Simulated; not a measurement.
# Y6Co2, a composed functional: a self-consistent calculation at fixed positions

Program: an electronic-structure code (development build), plane waves with its own PAW datasets. The cell is a known structure type with other elements put in, at an estimated volume. It was generated, and needn't be a real material.

## Input

Lengths are in Å, energies in eV and positions fractional. Keys for the starting density, mixing and convergence are left out.

```yaml
crystal:
  lattice:
    - [3.516662, 5.179935, 0.0]
    - [3.516662, -5.179935, 0.0]
    - [0.0, 0.0, -4.699719]
  atoms:
    - { symbol: "Y", position: [0.3079, 0.1179, 0.75] }
    - { symbol: "Y", position: [0.6921, 0.8821, 0.25] }
    - { symbol: "Y", position: [0.1179, 0.3079, 0.25] }
    - { symbol: "Y", position: [0.8821, 0.6921, 0.75] }
    - { symbol: Co, position: [0.3679, 0.6321, 0.75] }
    - { symbol: Co, position: [0.6321, 0.3679, 0.25] }
    - { symbol: "Y", position: [0.8249, 0.1751, 0.75] }
    - { symbol: "Y", position: [0.1751, 0.8249, 0.25] }
kpoints:
  mp_grid: { grid: [3, 3, 4], shift: [0.0, 0.0, 0.0] }
magnetization:
  spin_polarized: false
scf:
  occupations: { method: fermi_dirac, width: 0.043 }
  lower_state_search: "off"
hamiltonian:
  pseudopotentials: { kind: paw }
  xc: { exchange: r2scan, correlation: pbe }
basis:
  ecutwfc: 500
```

## Result

- Free energy: -33410.7592 eV per cell, -4176.3449 eV per atom (its zero depends on the PAW datasets)
- Energy extrapolated to zero smearing: -33410.7380 eV per cell
- Valence electrons: 100
- k-points at the start of the run: 12
- Spin: not polarised

Electrons near each atom are the smooth valence density's integral over a sphere (radii in Å: Y 1.40, Co 1.39). The spheres may overlap, only waves up to 11 Å⁻¹ are summed, and the values aren't ionic charges.

| Atom | Electrons |
|---|---|
| Y 1 | 9.16 |
| Y 2 | 9.16 |
| Y 3 | 9.16 |
| Y 4 | 9.16 |
| Co 5 | 16.34 |
| Co 6 | 16.34 |
| Y 7 | 9.22 |
| Y 8 | 9.22 |

Long-wave Fourier components of the smooth valence density, as the integral over the cell of the density times exp(-iG·r), in electrons:

| h k l | d, Å | Re | Im |
|---|---|---|---|
| 0 1 0 | 5.819 | -6.48 | 0.00 |
| 1 0 0 | 5.819 | -6.48 | 0.00 |
| 1 -1 0 | 5.180 | -0.27 | 0.00 |
| 0 1 1 | 3.656 | -12.4 | 0.00 |
| 0 1 -1 | 3.656 | 12.4 | 0.00 |
| 1 0 1 | 3.656 | 12.4 | 0.00 |
| 1 0 -1 | 3.656 | -12.4 | 0.00 |
| 1 1 0 | 3.517 | 17.5 | 0.00 |
| 1 -1 1 | 3.481 | -14.3 | 0.00 |
| 1 -1 -1 | 3.481 | 14.3 | 0.00 |
| 1 -2 0 | 3.100 | 8.78 | 0.00 |
| 2 -1 0 | 3.100 | 8.78 | 0.00 |
| 0 2 0 | 2.909 | -14.6 | 0.00 |
| 2 0 0 | 2.909 | -14.6 | 0.00 |

This state isn't known to be the ground state. Spin polarisation was switched off, and a magnetic state may lie much lower.
